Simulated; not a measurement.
# RhBe, a composed functional: a self-consistent calculation at fixed positions

Program: an electronic-structure code (development build), plane waves with its own PAW datasets. The cell is a known structure type with other elements put in, at an estimated volume. It was generated, and needn't be a real material.

## Input

Lengths are in Å, energies in eV and positions fractional. Keys for the starting density, mixing and convergence are left out.

```yaml
crystal:
  lattice:
    - [2.70221758, 0.0, 0.0]
    - [0.0, 2.70221758, 0.0]
    - [0.0, 0.0, 3.0295948]
  atoms:
    - { symbol: Rh, position: [0.0, 0.0, 0.0], spin: 1.0 }
    - { symbol: Be, position: [0.5, 0.5, 0.5] }
kpoints:
  mp_grid: { grid: [4, 4, 4], shift: [0, 0, 0] }
magnetization:
  spin_polarized: true
scf:
  occupations: { method: fermi_dirac }
hamiltonian:
  pseudopotentials: { kind: paw }
  xc:
    exchange: pbe
    correlation: pbe
    exx: { coeff: 0.367, omega: 0.188 }
basis:
  ecutwfc: 420
```

## Result

The hybrid ran on the mesh above. Its free energy and density were then corrected to a 7×7×6 mesh, by adding the change that a PBE run showed between the two meshes.

- Free energy: -6500.0496 eV per cell, -3250.0248 eV per atom (its zero depends on the PAW datasets)
- Valence electrons: 19
- k-points at the start of the run: 18
- Spin: collinear
- Total spin moment of the cell: about 0.0 μB

Electrons near each atom are the smooth valence density's integral over a sphere (radii in Å: Rh 1.40, Be 1.31). The spheres may overlap, only waves up to 11 Å⁻¹ are summed, and the values aren't ionic charges. The spin moments are the program's own, from other spheres that don't overlap.

| Atom | Electrons | Spin moment, μB |
|---|---|---|
| Rh 1 | 16.56 | 0.07 |
| Be 2 | 2.22 | -0.01 |

Long-wave Fourier components of the smooth valence density, as its integral over the cell times exp(-iG·r), in electrons:

| h k l | d, Å | Re | Im |
|---|---|---|---|
| 0 0 1 | 3.030 | 10.3 | 0.00 |
| 0 1 0 | 2.702 | 9.35 | 0.00 |
| 1 0 0 | 2.702 | 9.35 | 0.00 |
| 0 1 1 | 2.017 | 6.76 | 0.00 |
| 0 1 -1 | 2.017 | 6.76 | 0.00 |
| 1 0 1 | 2.017 | 6.76 | 0.00 |
| 1 0 -1 | 2.017 | 6.76 | 0.00 |
| 1 1 0 | 1.911 | 6.16 | 0.00 |
| 1 -1 0 | 1.911 | 6.16 | 0.00 |
| 1 1 1 | 1.616 | 4.57 | 0.00 |
| 1 1 -1 | 1.616 | 4.57 | 0.00 |
| 1 -1 1 | 1.616 | 4.57 | 0.00 |
| 1 -1 -1 | 1.616 | 4.57 | 0.00 |
| 0 0 2 | 1.515 | 3.78 | 0.00 |

This state isn't known to be the ground state.
